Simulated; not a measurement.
# MoN, a composed functional: a self-consistent calculation at fixed positions

Program: an electronic-structure code (development build), plane waves with its own PAW datasets. The cell is a known structure type with other elements put in, at an estimated volume. It was generated, and needn't be a real material.

## Input

Lengths are in Å, energies in eV and positions fractional. Keys for the starting density, mixing and convergence are left out.

```yaml
crystal:
  lattice:
    - [0.0, 2.152291, 2.152291]
    - [2.152291, 0.0, 2.152291]
    - [2.152291, 2.152291, 0.0]
  atoms:
    - { symbol: Mo, position: [0.0, 0.0, 0.0] }
    - { symbol: "N", position: [0.5, 0.5, 0.5] }
kpoints:
  mp_grid: { grid: [7, 7, 7], shift: [0.0, 0.0, 0.0] }
magnetization:
  spin_polarized: false
scf:
  occupations: { method: fermi_dirac }
  lower_state_search: "off"
hamiltonian:
  pseudopotentials: { kind: paw }
  xc: { exchange: rpbe, correlation: vwn5 }
basis:
  ecutwfc: 420
```

## Result

- Free energy: -5401.6118 eV per cell, -2700.8059 eV per atom (its zero depends on the PAW datasets)
- Energy extrapolated to zero smearing: -5401.5842 eV per cell
- Valence electrons: 19
- k-points at the start of the run: 20
- Spin: not polarised

Electrons near each atom are the smooth valence density's integral over a sphere (radii in Å: Mo 1.40, N 1.02). The spheres may overlap, only waves up to 11 Å⁻¹ are summed, and the values aren't ionic charges.

| Atom | Electrons |
|---|---|
| Mo 1 | 13.11 |
| N 2 | 5.17 |

Long-wave Fourier components of the smooth valence density, as the integral over the cell of the density times exp(-iG·r), in electrons:

| h k l | d, Å | Re | Im |
|---|---|---|---|
| 0 0 1 | 2.485 | 3.33 | 0.00 |
| 0 1 0 | 2.485 | 3.33 | 0.00 |
| 1 0 0 | 2.485 | 3.33 | 0.00 |
| 1 1 1 | 2.485 | 3.33 | 0.00 |
| 0 1 1 | 2.152 | 7.38 | 0.00 |
| 1 0 1 | 2.152 | 7.38 | 0.00 |
| 1 1 0 | 2.152 | 7.38 | 0.00 |
| 1 2 1 | 1.522 | 3.44 | 0.00 |
| 2 1 1 | 1.522 | 3.44 | 0.00 |
| 0 1 -1 | 1.522 | 3.44 | 0.00 |
| 1 0 -1 | 1.522 | 3.44 | 0.00 |
| 1 1 2 | 1.522 | 3.44 | 0.00 |
| 1 -1 0 | 1.522 | 3.44 | 0.00 |
| 1 1 -1 | 1.298 | 0.65 | 0.00 |

This state isn't known to be the ground state.
